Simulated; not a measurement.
# Ca2Ti2N3, PBE: a self-consistent calculation at fixed positions

Program: an electronic-structure code (development build), plane waves with its own PAW datasets. The cell is a crystal's, with a point defect. It was generated, and needn't be a real material.

## Input

Lengths are in Å, energies in eV and positions fractional. Keys for the starting density, mixing and convergence are left out.

```yaml
crystal:
  lattice:
    - [3.990008, 0.032631, -2.9e-05]
    - [0.02995, 3.632646, -0.00433]
    - [-5.6e-05, -0.009038, 7.654976]
  atoms:
    - { symbol: Ca, position: [0.260697, 0.748065, 0.846642] }
    - { symbol: Ca, position: [0.746973, 0.257266, 0.14763] }
    - { symbol: Ti, position: [0.240462, 0.750761, 0.41499] }
    - { symbol: Ti, position: [0.742403, 0.247995, 0.580051] }
    - { symbol: "N", position: [0.237086, 0.248544, 0.525097] }
    - { symbol: "N", position: [0.74554, 0.757473, 0.478874] }
    - { symbol: "N", position: [0.259698, 0.74915, 0.157284] }
kpoints:
  mp_grid: { grid: [5, 5, 3], shift: [0.5, 0.5, 0.0] }
magnetization:
  spin_polarized: false
scf:
  occupations: { method: fermi_dirac }
  lower_state_search: "off"
hamiltonian:
  pseudopotentials: { kind: paw }
  xc: pbe
basis:
  ecutwfc: 420
```

## Result

- Free energy: -9792.7522 eV per cell, -1398.9646 eV per atom (its zero depends on the PAW datasets)
- Energy extrapolated to zero smearing: -9792.7036 eV per cell
- Valence electrons: 59
- k-points at the start of the run: 38
- Spin: not polarised

Electrons near each atom are the smooth valence density's integral over a sphere (radii in Å: Ca 1.40, Ti 1.40, N 1.02). The spheres may overlap, only waves up to 11 Å⁻¹ are summed, and the values aren't ionic charges.

| Atom | Electrons |
|---|---|
| Ca 1 | 8.50 |
| Ca 2 | 8.43 |
| Ti 3 | 11.78 |
| Ti 4 | 11.61 |
| N 5 | 5.01 |
| N 6 | 5.02 |
| N 7 | 4.75 |

Long-wave Fourier components of the smooth valence density, as its integral over the cell times exp(-iG·r), in electrons:

| h k l | d, Å | Re | Im |
|---|---|---|---|
| 0 0 1 | 7.655 | -15.3 | -3.97 |
| 1 0 0 | 3.990 | -0.53 | -4.02 |
| 0 0 2 | 3.828 | 10.6 | -3.78 |
| 0 1 0 | 3.632 | -0.03 | 3.96 |
| 1 0 1 | 3.538 | -0.84 | -2.55 |
| 1 0 -1 | 3.538 | -0.62 | -1.71 |
| 0 1 -1 | 3.285 | -2.78 | 1.82 |
| 0 1 1 | 3.279 | 1.69 | 2.20 |
| 1 0 2 | 2.762 | 17.1 | 2.47 |
| 1 0 -2 | 2.762 | -16.2 | 1.53 |
| 1 1 0 | 2.708 | 20.5 | -0.05 |
| 1 -1 0 | 2.664 | -20.1 | 0.09 |
| 0 1 -2 | 2.638 | 20.0 | -2.01 |
| 0 1 2 | 2.632 | -19.3 | -1.67 |

This state isn't known to be the ground state.
